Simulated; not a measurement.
# Al6Zr2, r2SCAN: a self-consistent calculation at fixed positions

Program: an electronic-structure code (development build), plane waves with its own PAW datasets. The cell is strained, with displaced atoms. It was generated, and needn't be a real material.

## Input

Lengths are in Å, energies in eV and positions fractional. Keys for the starting density, mixing and convergence are left out.

```yaml
crystal:
  lattice:
    - [-0.047017, 3.97815, -0.011353]
    - [4.057051, -0.047017, 0.006677]
    - [1.990589, 1.990098, -8.626929]
  atoms:
    - { symbol: Al, position: [0.500945, 0.003981, 0.004007] }
    - { symbol: Al, position: [0.980506, 0.500794, 0.004291] }
    - { symbol: Al, position: [0.768312, 0.24547, 0.488534] }
    - { symbol: Al, position: [0.254721, 0.751482, 0.500005] }
    - { symbol: Al, position: [0.357349, 0.376343, 0.249626] }
    - { symbol: Al, position: [0.645795, 0.618882, 0.756298] }
    - { symbol: Zr, position: [0.119886, 0.122127, 0.766255] }
    - { symbol: Zr, position: [0.883466, 0.889231, 0.234352] }
kpoints:
  mp_grid: { grid: [5, 5, 2], shift: [0.5, 0.5, 0.0] }
magnetization:
  spin_polarized: false
scf:
  occupations: { method: fermi_dirac, width: 0.1283 }
  lower_state_search: "off"
hamiltonian:
  pseudopotentials: { kind: paw }
  xc: r2scan
basis:
  ecutwfc: 500
```

## Result

- Free energy: -11636.6085 eV per cell, -1454.5761 eV per atom (its zero depends on the PAW datasets)
- Energy extrapolated to zero smearing: -11636.5527 eV per cell
- Valence electrons: 42
- k-points at the start of the run: 26
- Spin: not polarised

Electrons near each atom are the smooth valence density's integral over a sphere (radii in Å: Al 1.40, Zr 1.40). The spheres may overlap, only waves up to 11 Å⁻¹ are summed, and the values aren't ionic charges.

| Atom | Electrons |
|---|---|
| Al 1 | 2.29 |
| Al 2 | 2.28 |
| Al 3 | 2.10 |
| Al 4 | 2.08 |
| Al 5 | 2.23 |
| Al 6 | 2.19 |
| Zr 7 | 10.16 |
| Zr 8 | 10.23 |

Long-wave Fourier components of the smooth valence density, as the integral over the cell of the density times exp(-iG·r), in electrons:

| h k l | d, Å | Re | Im |
|---|---|---|---|
| 0 0 1 | 8.624 | 2.28 | -0.32 |
| 0 0 2 | 4.312 | -13.5 | 0.22 |
| 0 1 0 | 3.951 | 9.97 | -0.46 |
| 0 1 1 | 3.946 | 9.72 | -0.48 |
| 1 0 1 | 3.880 | 9.62 | 0.05 |
| 1 0 0 | 3.871 | 10.0 | 0.05 |
| 0 1 -1 | 3.320 | -6.77 | 0.30 |
| 0 1 2 | 3.309 | -6.68 | 0.28 |
| 1 0 2 | 3.280 | -6.89 | 0.15 |
| 1 0 -1 | 3.262 | -6.79 | 0.19 |
| 0 0 3 | 2.875 | -3.40 | -0.15 |
| 1 -1 0 | 2.874 | 10.4 | 0.28 |
| 1 1 1 | 2.807 | 10.1 | -0.52 |
| 1 -1 1 | 2.732 | 1.22 | -0.06 |

This state isn't known to be the ground state.
